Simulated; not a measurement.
# Sb4TaIr3, r2SCAN: a self-consistent calculation at fixed positions

Program: an electronic-structure code (development build), plane waves with its own PAW datasets. The cell is a stack of two films. It was generated, and needn't be a real material.

## Input

Lengths are in Å, energies in eV and positions fractional. Keys for the starting density, mixing and convergence are left out.

```yaml
crystal:
  lattice:
    - [5.719716, -0.083847, 0.207744]
    - [-0.055342, 3.748963, -0.070552]
    - [0.33215, -0.1709, 9.325015]
  atoms:
    - { symbol: Sb, position: [0.054492, 0.160501, 0.110385] }
    - { symbol: Sb, position: [0.055419, 0.616623, 0.453802] }
    - { symbol: Sb, position: [0.579079, 0.712047, 0.206028] }
    - { symbol: Sb, position: [0.571626, 0.117729, 0.544042] }
    - { symbol: Ta, position: [0.773421, 0.021065, 0.908007] }
    - { symbol: Ir, position: [0.259814, 0.111656, 0.914198], spin: 1.0 }
    - { symbol: Ir, position: [0.978956, 0.561081, 0.748119], spin: 1.0 }
    - { symbol: Ir, position: [0.461273, 0.500342, 0.768257], spin: 1.0 }
kpoints:
  mp_grid: { grid: [3, 5, 2], shift: [0.0, 0.5, 0.0] }
magnetization:
  spin_polarized: true
scf:
  occupations: { method: gaussian, width: 0.0106 }
hamiltonian:
  pseudopotentials: { kind: paw }
  xc: r2scan
basis:
  ecutwfc: 500
```

## Result

- Free energy: -71780.7543 eV per cell, -8972.5943 eV per atom (its zero depends on the PAW datasets)
- Energy extrapolated to zero smearing: -71780.7542 eV per cell
- Valence electrons: 124
- k-points at the start of the run: 16
- Spin: collinear
- Total spin moment of the cell: about 0.1 μB

Electrons near each atom are the smooth valence density's integral over a sphere (radii in Å: Sb 1.40, Ta 1.40, Ir 1.40). The spheres may overlap, only waves up to 11 Å⁻¹ are summed, and the values aren't ionic charges. The spin moments are the program's own, from other spheres that don't overlap.

| Atom | Electrons | Spin moment, μB |
|---|---|---|
| Sb 1 | 13.76 | 0.00 |
| Sb 2 | 12.88 | 0.00 |
| Sb 3 | 12.87 | 0.00 |
| Sb 4 | 12.97 | 0.00 |
| Ta 5 | 11.15 | 0.00 |
| Ir 6 | 16.61 | 0.02 |
| Ir 7 | 15.93 | 0.00 |
| Ir 8 | 16.19 | 0.02 |

Long-wave Fourier components of the smooth valence density, as its integral over the cell times exp(-iG·r), in electrons:

| h k l | d, Å | Re | Im |
|---|---|---|---|
| 0 0 1 | 9.302 | 13.1 | 24.1 |
| 1 0 0 | 5.707 | 2.29 | -2.77 |
| 1 0 1 | 5.026 | 7.78 | -9.32 |
| 1 0 -1 | 4.717 | 0.58 | -4.26 |
| 0 0 2 | 4.651 | -4.55 | 5.98 |
| 0 1 0 | 3.746 | -2.75 | -3.10 |
| 1 0 2 | 3.738 | 16.6 | -2.23 |
| 0 1 -1 | 3.518 | 8.52 | -0.68 |
| 1 0 -2 | 3.486 | 1.82 | -7.95 |
| 0 1 1 | 3.433 | 23.3 | -21.0 |
| 1 -1 0 | 3.172 | 3.70 | 2.28 |
| 0 0 3 | 3.101 | -27.6 | -5.09 |
| 1 1 0 | 3.093 | -13.1 | 2.76 |
| 1 -1 1 | 3.068 | 42.9 | 4.64 |

This state isn't known to be the ground state.
